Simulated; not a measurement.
# Co2Si2Ca, PBE: a self-consistent calculation at fixed positions

Program: an electronic-structure code (development build), plane waves with its own PAW datasets. The cell is a known structure type with other elements put in, at an estimated volume. It was generated, and needn't be a real material.

## Input

Lengths are in Å, energies in eV and positions fractional. Keys for the starting density, mixing and convergence are left out.

```yaml
crystal:
  lattice:
    - [0.0, 4.012128, 0.0]
    - [4.012128, 0.0, 0.0]
    - [2.006064, 2.006064, -4.866478]
  atoms:
    - { symbol: Co, position: [0.25, 0.75, 0.5] }
    - { symbol: Co, position: [0.75, 0.25, 0.5] }
    - { symbol: Si, position: [0.3711, 0.3711, 0.2578] }
    - { symbol: Si, position: [0.6289, 0.6289, 0.7422] }
    - { symbol: Ca, position: [0.0, 0.0, 0.0] }
kpoints:
  mp_grid: { grid: [5, 5, 4], shift: [0.5, 0.5, 0.5] }
magnetization:
  spin_polarized: false
scf:
  occupations: { method: fermi_dirac, width: 0.0393 }
  lower_state_search: "off"
hamiltonian:
  pseudopotentials: { kind: paw }
  xc: pbe
basis:
  ecutwfc: 420
```

## Result

- Free energy: -13343.7366 eV per cell, -2668.7473 eV per atom (its zero depends on the PAW datasets)
- Energy extrapolated to zero smearing: -13343.7284 eV per cell
- Valence electrons: 52
- k-points at the start of the run: 30
- Spin: not polarised

Electrons near each atom are the smooth valence density's integral over a sphere (radii in Å: Co 1.39, Si 1.40, Ca 1.40). The spheres may overlap, only waves up to 11 Å⁻¹ are summed, and the values aren't ionic charges.

| Atom | Electrons |
|---|---|
| Co 1 | 16.86 |
| Co 2 | 16.86 |
| Si 3 | 3.64 |
| Si 4 | 3.64 |
| Ca 5 | 8.53 |

Long-wave Fourier components of the smooth valence density, as its integral over the cell times exp(-iG·r), in electrons:

| h k l | d, Å | Re | Im |
|---|---|---|---|
| 0 0 1 | 4.867 | -22.7 | 0.00 |
| 0 1 0 | 3.709 | 4.20 | 0.00 |
| 0 1 1 | 3.709 | 4.20 | 0.00 |
| 1 0 0 | 3.709 | 4.20 | 0.00 |
| 1 0 1 | 3.709 | 4.20 | 0.00 |
| 1 1 1 | 2.837 | -17.3 | 0.00 |
| 1 -1 0 | 2.837 | -17.4 | 0.00 |
| 0 1 2 | 2.523 | 5.63 | 0.00 |
| 0 1 -1 | 2.523 | 5.63 | 0.00 |
| 1 0 2 | 2.523 | 5.63 | 0.00 |
| 1 0 -1 | 2.523 | 5.63 | 0.00 |
| 1 1 0 | 2.451 | 26.9 | 0.00 |
| 1 1 2 | 2.451 | 26.9 | 0.00 |
| 1 -1 1 | 2.451 | 26.9 | 0.00 |

This state isn't known to be the ground state.
